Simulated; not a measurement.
# P2Cu2Hf2, PBE: a self-consistent calculation at fixed positions

Program: an electronic-structure code (development build), plane waves with its own PAW datasets. The cell is strained, with displaced atoms. It was generated, and needn't be a real material.

## Input

Lengths are in Å, energies in eV and positions fractional. Keys for the starting density, mixing and convergence are left out.

```yaml
crystal:
  lattice:
    - [5.502123, 3.186583, -0.059507]
    - [-1.812595, 3.149437, -0.007786]
    - [1.802832, 3.129223, 5.883162]
  atoms:
    - { symbol: P, position: [0.003063, 0.329426, 0.248083] }
    - { symbol: P, position: [0.537213, 0.808786, 0.24391] }
    - { symbol: Cu, position: [0.333189, 0.63427, 0.618922], spin: 1, spin_axis: [0.86531, 0.50115, -0.00936] }
    - { symbol: Cu, position: [0.819022, 0.153905, 0.60802], spin: 1, spin_axis: [0.86531, 0.50115, -0.00936] }
    - { symbol: Hf, position: [0.018883, 0.00789, 0.002328] }
    - { symbol: Hf, position: [0.472274, 0.436057, 0.988177] }
kpoints:
  mp_grid: { grid: [3, 5, 3], shift: [0.0, 0.0, 0.5] }
magnetization:
  noncollinear: true
  spin_orbit: false
scf:
  occupations: { method: fermi_dirac }
hamiltonian:
  pseudopotentials: { kind: paw }
  xc: pbe
basis:
  ecutwfc: 420
```

## Result

The moments were held by a constraint that the input above leaves out: spin_locking {"lock_directions": true}.

- Free energy: -46203.7001 eV per cell, -7700.6167 eV per atom (its zero depends on the PAW datasets)
- Energy extrapolated to zero smearing: -46203.6528 eV per cell
- Valence electrons: 100
- k-points at the start of the run: 23
- Spin: spinor wavefunctions, with every site's spin moment under 0.01 μB

Electrons near each atom are the smooth valence density's integral over a sphere (radii in Å: P 1.39, Cu 1.40, Hf 1.40). The spheres may overlap, only waves up to 11 Å⁻¹ are summed, and the values aren't ionic charges.

| Atom | Electrons |
|---|---|
| P 1 | 5.04 |
| P 2 | 4.58 |
| Cu 3 | 18.36 |
| Cu 4 | 18.38 |
| Hf 5 | 24.03 |
| Hf 6 | 23.82 |

Long-wave Fourier components of the smooth valence density, as its integral over the cell times exp(-iG·r), in electrons:

| h k l | d, Å | Re | Im |
|---|---|---|---|
| 0 0 1 | 5.916 | 19.5 | 16.5 |
| 1 0 0 | 5.644 | -1.09 | -5.14 |
| 1 0 1 | 5.557 | 2.25 | -11.2 |
| 0 1 0 | 3.478 | -0.25 | -9.43 |
| 0 1 1 | 3.470 | 3.06 | -9.61 |
| 1 0 -1 | 3.380 | -0.26 | -3.61 |
| 1 0 2 | 3.324 | 1.94 | -5.73 |
| 2 0 1 | 3.179 | 29.9 | -30.5 |
| 1 1 1 | 3.158 | 2.51 | 24.5 |
| 1 -1 0 | 3.151 | 21.7 | 25.4 |
| 0 0 2 | 2.958 | 34.7 | -26.9 |
| 2 0 0 | 2.822 | 18.5 | 23.9 |
| 1 1 0 | 2.801 | 56.1 | 9.08 |
| 1 -1 -1 | 2.788 | 54.8 | -18.0 |
